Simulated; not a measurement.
# Sn2Cd2P4, PBE: a self-consistent calculation at fixed positions

Program: an electronic-structure code (development build), plane waves with its own PAW datasets. The cell is a known structure type with other elements put in, then strained and with its atoms displaced. It was generated, and needn't be a real material.

## Input

Lengths are in Å, energies in eV and positions fractional. Keys for the starting density, mixing and convergence are left out.

```yaml
crystal:
  lattice:
    - [-0.01305, 5.764428, -0.010059]
    - [5.741302, -0.01305, 0.04579]
    - [2.821173, 2.885125, -5.398652]
  atoms:
    - { symbol: Sn, position: [0.538581, 0.545658, 0.954103] }
    - { symbol: Sn, position: [0.237091, 0.802281, 0.450256] }
    - { symbol: Cd, position: [0.989617, 0.971643, 0.010174] }
    - { symbol: Cd, position: [0.777036, 0.256423, 0.539293] }
    - { symbol: P, position: [0.377292, 0.458675, 0.73008] }
    - { symbol: P, position: [0.557282, 0.157541, 0.267164] }
    - { symbol: P, position: [0.890357, 0.835782, 0.753828] }
    - { symbol: P, position: [0.146125, 0.607296, 0.259662] }
kpoints:
  mp_grid: { grid: [4, 4, 4], shift: [0.0, 0.0, 0.5] }
magnetization:
  spin_polarized: false
scf:
  occupations: { method: fermi_dirac }
  lower_state_search: "off"
hamiltonian:
  pseudopotentials: { kind: paw }
  xc: pbe
basis:
  ecutwfc: 420
```

## Result

- Free energy: -31576.6011 eV per cell, -3947.0751 eV per atom (its zero depends on the PAW datasets)
- Energy extrapolated to zero smearing: -31576.6010 eV per cell
- Valence electrons: 88
- k-points at the start of the run: 32
- Spin: not polarised

Electrons near each atom are the smooth valence density's integral over a sphere (radii in Å: Sn 1.40, Cd 1.40, P 1.39). The spheres may overlap, only waves up to 11 Å⁻¹ are summed, and the values aren't ionic charges.

| Atom | Electrons |
|---|---|
| Sn 1 | 12.88 |
| Sn 2 | 12.88 |
| Cd 3 | 18.78 |
| Cd 4 | 18.88 |
| P 5 | 4.67 |
| P 6 | 4.75 |
| P 7 | 5.27 |
| P 8 | 4.98 |

Long-wave Fourier components of the smooth valence density, as the integral over the cell of the density times exp(-iG·r), in electrons:

| h k l | d, Å | Re | Im |
|---|---|---|---|
| 0 0 1 | 5.416 | -0.42 | 2.86 |
| 0 1 0 | 5.106 | 6.57 | 1.03 |
| 1 0 1 | 5.096 | -5.96 | -4.05 |
| 1 0 0 | 5.081 | 8.98 | 7.70 |
| 0 1 1 | 5.039 | 8.02 | 6.73 |
| 1 -1 0 | 4.077 | 0.99 | -3.87 |
| 1 1 1 | 4.059 | 1.36 | 7.67 |
| 1 -1 1 | 3.279 | 41.0 | 8.76 |
| 1 1 0 | 3.262 | 43.9 | 2.34 |
| 1 -1 -1 | 3.236 | 46.2 | -8.03 |
| 1 1 2 | 3.234 | 40.7 | -12.4 |
| 0 1 -1 | 3.079 | 0.38 | 15.1 |
| 1 0 2 | 3.065 | 19.7 | 1.98 |
| 1 0 -1 | 3.055 | 10.5 | -0.20 |

This state isn't known to be the ground state.
